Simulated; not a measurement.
# Bi8H4, PBE: a self-consistent calculation at fixed positions

Program: an electronic-structure code (development build), plane waves with its own PAW datasets. The cell is a known structure type with other elements put in, then strained and with its atoms displaced. It was generated, and needn't be a real material.

## Input

Lengths are in Å, energies in eV and positions fractional. Keys for the starting density, mixing and convergence are left out.

```yaml
crystal:
  lattice:
    - [-5.41846, 0.029578, 0.0265]
    - [2.664443, -0.224972, 9.065283]
    - [2.682769, 4.723539, -0.124506]
  atoms:
    - { symbol: Bi, position: [0.05533, 0.091153, 0.243646] }
    - { symbol: Bi, position: [0.210728, 0.408898, 0.218826] }
    - { symbol: Bi, position: [0.952878, 0.906238, 0.75968] }
    - { symbol: Bi, position: [0.777897, 0.598201, 0.750286] }
    - { symbol: Bi, position: [0.504396, 0.258056, 0.939387] }
    - { symbol: Bi, position: [0.816869, 0.26252, 0.592482] }
    - { symbol: Bi, position: [0.533453, 0.753308, 0.073597] }
    - { symbol: Bi, position: [0.189609, 0.738824, 0.422922] }
    - { symbol: H, position: [0.518172, 0.988456, 0.261986] }
    - { symbol: H, position: [0.757555, 0.494215, 0.243593] }
    - { symbol: H, position: [0.478654, 0.997387, 0.721164] }
    - { symbol: H, position: [0.286316, 0.514684, 0.740332] }
kpoints:
  mp_grid: { grid: [4, 2, 4], shift: [0.0, 0.5, 0.0] }
magnetization:
  spin_polarized: false
scf:
  occupations: { method: fermi_dirac }
  lower_state_search: "off"
hamiltonian:
  pseudopotentials: { kind: paw }
  xc: pbe
basis:
  ecutwfc: 420
```

## Result

- Free energy: -99227.0564 eV per cell, -8268.9214 eV per atom (its zero depends on the PAW datasets)
- Energy extrapolated to zero smearing: -99226.9658 eV per cell
- Valence electrons: 124
- k-points at the start of the run: 16
- Spin: not polarised

Electrons near each atom are the smooth valence density's integral over a sphere (radii in Å: Bi 1.40, H 0.66). The spheres may overlap, only waves up to 11 Å⁻¹ are summed, and the values aren't ionic charges.

| Atom | Electrons |
|---|---|
| Bi 1 | 12.84 |
| Bi 2 | 12.87 |
| Bi 3 | 12.86 |
| Bi 4 | 12.88 |
| Bi 5 | 12.81 |
| Bi 6 | 12.81 |
| Bi 7 | 12.81 |
| Bi 8 | 12.81 |
| H 9 | 0.53 |
| H 10 | 0.54 |
| H 11 | 0.53 |
| H 12 | 0.54 |

Long-wave Fourier components of the smooth valence density, as its integral over the cell times exp(-iG·r), in electrons:

| h k l | d, Å | Re | Im |
|---|---|---|---|
| 0 1 0 | 9.071 | -2.23 | 0.86 |
| 0 0 1 | 4.734 | 4.23 | 0.29 |
| 1 -1 0 | 4.589 | 9.31 | -0.05 |
| 1 0 -1 | 4.567 | 10.3 | 0.55 |
| 1 0 0 | 4.557 | 10.4 | 2.06 |
| 0 2 0 | 4.535 | -23.2 | 1.58 |
| 1 -1 -1 | 4.497 | -7.63 | 1.57 |
| 0 1 -1 | 4.280 | 4.06 | -1.43 |
| 0 1 1 | 4.119 | -3.98 | -2.22 |
| 1 1 -1 | 3.759 | -10.1 | -0.42 |
| 1 -2 0 | 3.750 | 9.71 | -2.56 |
| 1 1 0 | 3.698 | 12.2 | -0.70 |
| 1 -2 -1 | 3.645 | 6.69 | 0.18 |
| 0 2 -1 | 3.354 | 1.02 | 3.80 |

This state isn't known to be the ground state.
